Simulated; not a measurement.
# Y4Mo2Si4P2, a composed functional: a self-consistent calculation at fixed positions

Program: an electronic-structure code (development build), plane waves with its own PAW datasets. The cell is a known structure type with other elements put in, at an estimated volume. It was generated, and needn't be a real material.

## Input

Lengths are in Å, energies in eV and positions fractional. Keys for the starting density, mixing and convergence are left out.

```yaml
crystal:
  lattice:
    - [7.276504, 0.0, 0.0]
    - [0.0, 7.276504, 0.0]
    - [0.0, 0.0, 4.391753]
  atoms:
    - { symbol: "Y", position: [0.17653, 0.67653, 0.5] }
    - { symbol: "Y", position: [0.32347, 0.17653, 0.5] }
    - { symbol: "Y", position: [0.82347, 0.32347, 0.5] }
    - { symbol: "Y", position: [0.67653, 0.82347, 0.5] }
    - { symbol: Mo, position: [0.0, 0.0, 0.0] }
    - { symbol: Mo, position: [0.5, 0.5, 0.0] }
    - { symbol: Si, position: [0.62546, 0.12546, 0.0] }
    - { symbol: Si, position: [0.87454, 0.62546, 0.0] }
    - { symbol: Si, position: [0.37454, 0.87454, 0.0] }
    - { symbol: Si, position: [0.12546, 0.37454, 0.0] }
    - { symbol: P, position: [0.0, 0.0, 0.5] }
    - { symbol: P, position: [0.5, 0.5, 0.5] }
kpoints:
  mp_grid: { grid: [3, 3, 4], shift: [0.0, 0.0, 0.5] }
magnetization:
  spin_polarized: false
scf:
  occupations: { method: fermi_dirac }
  lower_state_search: "off"
hamiltonian:
  pseudopotentials: { kind: paw }
  xc: { exchange: { slater: 0.75, rpw86: 0.25 }, correlation: pbe }
basis:
  ecutwfc: 420
```

## Result

- Free energy: -28577.4258 eV per cell, -2381.4521 eV per atom (its zero depends on the PAW datasets)
- Energy extrapolated to zero smearing: -28577.3926 eV per cell
- Valence electrons: 98
- k-points at the start of the run: 6
- Spin: not polarised

Electrons near each atom are the smooth valence density's integral over a sphere (radii in Å: Y 1.40, Mo 1.40, Si 1.40, P 1.39). The spheres may overlap, only waves up to 11 Å⁻¹ are summed, and the values aren't ionic charges.

| Atom | Electrons |
|---|---|
| Y 1 | 8.98 |
| Y 2 | 8.98 |
| Y 3 | 8.98 |
| Y 4 | 8.98 |
| Mo 5 | 12.89 |
| Mo 6 | 12.89 |
| Si 7 | 3.19 |
| Si 8 | 3.19 |
| Si 9 | 3.19 |
| Si 10 | 3.19 |
| P 11 | 5.39 |
| P 12 | 5.39 |

Long-wave Fourier components of the smooth valence density, as its integral over the cell times exp(-iG·r), in electrons:

| h k l | d, Å | Re | Im |
|---|---|---|---|
| 1 1 0 | 5.145 | 17.9 | 0.00 |
| 1 -1 0 | 5.145 | 17.9 | 0.00 |
| 0 0 1 | 4.392 | -6.38 | 0.00 |
| 0 2 0 | 3.638 | 7.91 | 0.00 |
| 2 0 0 | 3.638 | 7.91 | 0.00 |
| 1 1 1 | 3.340 | 14.6 | 0.00 |
| 1 1 -1 | 3.340 | 14.6 | 0.00 |
| 1 -1 1 | 3.340 | 14.6 | 0.00 |
| 1 -1 -1 | 3.340 | 14.6 | 0.00 |
| 1 2 0 | 3.254 | -12.7 | 0.00 |
| 1 -2 0 | 3.254 | 12.7 | 0.00 |
| 2 1 0 | 3.254 | 12.7 | 0.00 |
| 2 -1 0 | 3.254 | -12.7 | 0.00 |
| 0 2 1 | 2.802 | 22.7 | 0.00 |

This state isn't known to be the ground state.
